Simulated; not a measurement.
# Ca4Bi2, a composed functional: a self-consistent calculation at fixed positions

Program: an electronic-structure code (development build), plane waves with its own PAW datasets. The cell is a known structure type with other elements put in, at an estimated volume. It was generated, and needn't be a real material.

## Input

Lengths are in Å, energies in eV and positions fractional. Keys for the starting density, mixing and convergence are left out.

```yaml
crystal:
  lattice:
    - [0.0, 4.773047, 0.0]
    - [4.773047, 0.0, 0.0]
    - [2.386523, 2.386523, -8.421902]
  atoms:
    - { symbol: Ca, position: [0.5, 0.0, 0.0] }
    - { symbol: Ca, position: [0.0, 0.5, 0.0] }
    - { symbol: Ca, position: [0.329, 0.329, 0.342] }
    - { symbol: Ca, position: [0.671, 0.671, 0.658] }
    - { symbol: Bi, position: [0.138, 0.138, 0.724] }
    - { symbol: Bi, position: [0.862, 0.862, 0.276] }
kpoints:
  mp_grid: { grid: [4, 4, 2], shift: [0.5, 0.5, 0.5] }
magnetization:
  spin_polarized: false
scf:
  occupations: { method: fermi_dirac }
  lower_state_search: "off"
hamiltonian:
  pseudopotentials: { kind: paw }
  xc: { exchange: pbe, correlation: lyp }
basis:
  ecutwfc: 420
```

## Result

- Free energy: -32037.8375 eV per cell, -5339.6396 eV per atom (its zero depends on the PAW datasets)
- Energy extrapolated to zero smearing: -32037.8143 eV per cell
- Valence electrons: 70
- k-points at the start of the run: 10
- Spin: not polarised

Electrons near each atom are the smooth valence density's integral over a sphere (radii in Å: Ca 1.40, Bi 1.40). The spheres may overlap, only waves up to 11 Å⁻¹ are summed, and the values aren't ionic charges.

| Atom | Electrons |
|---|---|
| Ca 1 | 8.49 |
| Ca 2 | 8.49 |
| Ca 3 | 8.39 |
| Ca 4 | 8.39 |
| Bi 5 | 13.05 |
| Bi 6 | 13.05 |

Long-wave Fourier components of the smooth valence density, as its integral over the cell times exp(-iG·r), in electrons:

| h k l | d, Å | Re | Im |
|---|---|---|---|
| 0 0 1 | 8.422 | 3.82 | 0.00 |
| 0 1 0 | 4.592 | 7.41 | 0.00 |
| 0 1 1 | 4.592 | 7.41 | 0.00 |
| 1 0 0 | 4.592 | 7.41 | 0.00 |
| 1 0 1 | 4.592 | 7.41 | 0.00 |
| 0 0 2 | 4.211 | -11.7 | 0.00 |
| 0 1 2 | 3.637 | -3.78 | 0.00 |
| 0 1 -1 | 3.637 | -3.77 | 0.00 |
| 1 0 2 | 3.637 | -3.78 | 0.00 |
| 1 0 -1 | 3.637 | -3.77 | 0.00 |
| 1 -1 0 | 3.375 | 18.1 | 0.00 |
| 1 1 1 | 3.375 | 18.1 | 0.00 |
| 1 1 0 | 3.133 | -20.5 | 0.00 |
| 1 1 2 | 3.133 | -20.5 | 0.00 |

This state isn't known to be the ground state.
